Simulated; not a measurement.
# Si8Na8, r2SCAN: a self-consistent calculation at fixed positions

Program: an electronic-structure code (development build), plane waves with its own PAW datasets. The cell is a known structure type with other elements put in, then strained and with its atoms displaced. It was generated, and needn't be a real material.

## Input

Lengths are in Å, energies in eV and positions fractional. Keys for the starting density, mixing and convergence are left out.

```yaml
crystal:
  lattice:
    - [0.059853, 6.50998, -0.128104]
    - [5.949431, -3.19942, 0.075417]
    - [-0.673887, 3.439368, -9.784881]
  atoms:
    - { symbol: Si, position: [0.351034, 0.933026, 0.824005] }
    - { symbol: Si, position: [0.210325, 0.596757, 0.693491] }
    - { symbol: Si, position: [0.625438, 0.072273, 0.177441] }
    - { symbol: Si, position: [0.807406, 0.46567, 0.316697] }
    - { symbol: Si, position: [0.152419, 0.799213, 0.608998] }
    - { symbol: Si, position: [0.987703, 0.70925, 0.860856] }
    - { symbol: Si, position: [0.870724, 0.161184, 0.350657] }
    - { symbol: Si, position: [0.050347, 0.298123, 0.143145] }
    - { symbol: Na, position: [0.708575, 0.310251, 0.627918] }
    - { symbol: Na, position: [0.970071, 0.14275, 0.848954] }
    - { symbol: Na, position: [0.322343, 0.678597, 0.350135] }
    - { symbol: Na, position: [0.979926, 0.855597, 0.138788] }
    - { symbol: Na, position: [0.50066, 0.722524, 0.94685] }
    - { symbol: Na, position: [0.673982, 0.79538, 0.572992] }
    - { symbol: Na, position: [0.511331, 0.288, 0.058972] }
    - { symbol: Na, position: [0.274971, 0.206757, 0.449818] }
kpoints:
  mp_grid: { grid: [3, 3, 2], shift: [0.5, 0.0, 0.5] }
magnetization:
  spin_polarized: false
scf:
  occupations: { method: fermi_dirac }
  lower_state_search: "off"
hamiltonian:
  pseudopotentials: { kind: paw }
  xc: r2scan
basis:
  ecutwfc: 500
```

## Result

- Free energy: -17018.7393 eV per cell, -1063.6712 eV per atom (its zero depends on the PAW datasets)
- Energy extrapolated to zero smearing: -17018.7337 eV per cell
- Valence electrons: 104
- k-points at the start of the run: 9
- Spin: not polarised

Electrons near each atom are the smooth valence density's integral over a sphere (radii in Å: Si 1.40, Na 1.40). The spheres may overlap, only waves up to 11 Å⁻¹ are summed, and the values aren't ionic charges.

| Atom | Electrons |
|---|---|
| Si 1 | 3.58 |
| Si 2 | 4.03 |
| Si 3 | 3.24 |
| Si 4 | 3.26 |
| Si 5 | 3.52 |
| Si 6 | 3.80 |
| Si 7 | 3.43 |
| Si 8 | 3.51 |
| Na 9 | 8.24 |
| Na 10 | 8.22 |
| Na 11 | 8.29 |
| Na 12 | 8.32 |
| Na 13 | 8.28 |
| Na 14 | 8.31 |
| Na 15 | 8.33 |
| Na 16 | 8.24 |

Long-wave Fourier components of the smooth valence density, as the integral over the cell of the density times exp(-iG·r), in electrons:

| h k l | d, Å | Re | Im |
|---|---|---|---|
| 0 0 1 | 9.714 | -0.12 | -0.07 |
| 0 1 0 | 5.962 | 5.61 | 1.23 |
| 1 -1 1 | 5.539 | -0.05 | -4.29 |
| 1 0 0 | 5.527 | -3.52 | 1.53 |
| 1 0 1 | 5.523 | -4.45 | 2.23 |
| 1 -1 0 | 5.335 | 2.32 | 4.61 |
| 0 1 -1 | 5.259 | 6.50 | -0.25 |
| 0 1 1 | 4.920 | 3.02 | 2.31 |
| 0 0 2 | 4.857 | 8.23 | -2.47 |
| 1 -1 2 | 4.417 | -5.70 | -2.68 |
| 1 0 -1 | 4.308 | 9.06 | 1.64 |
| 1 0 2 | 4.302 | 1.39 | 1.07 |
| 1 -1 -1 | 4.122 | 9.05 | 1.21 |
| 0 1 -2 | 3.911 | 1.89 | -1.36 |

This state isn't known to be the ground state.
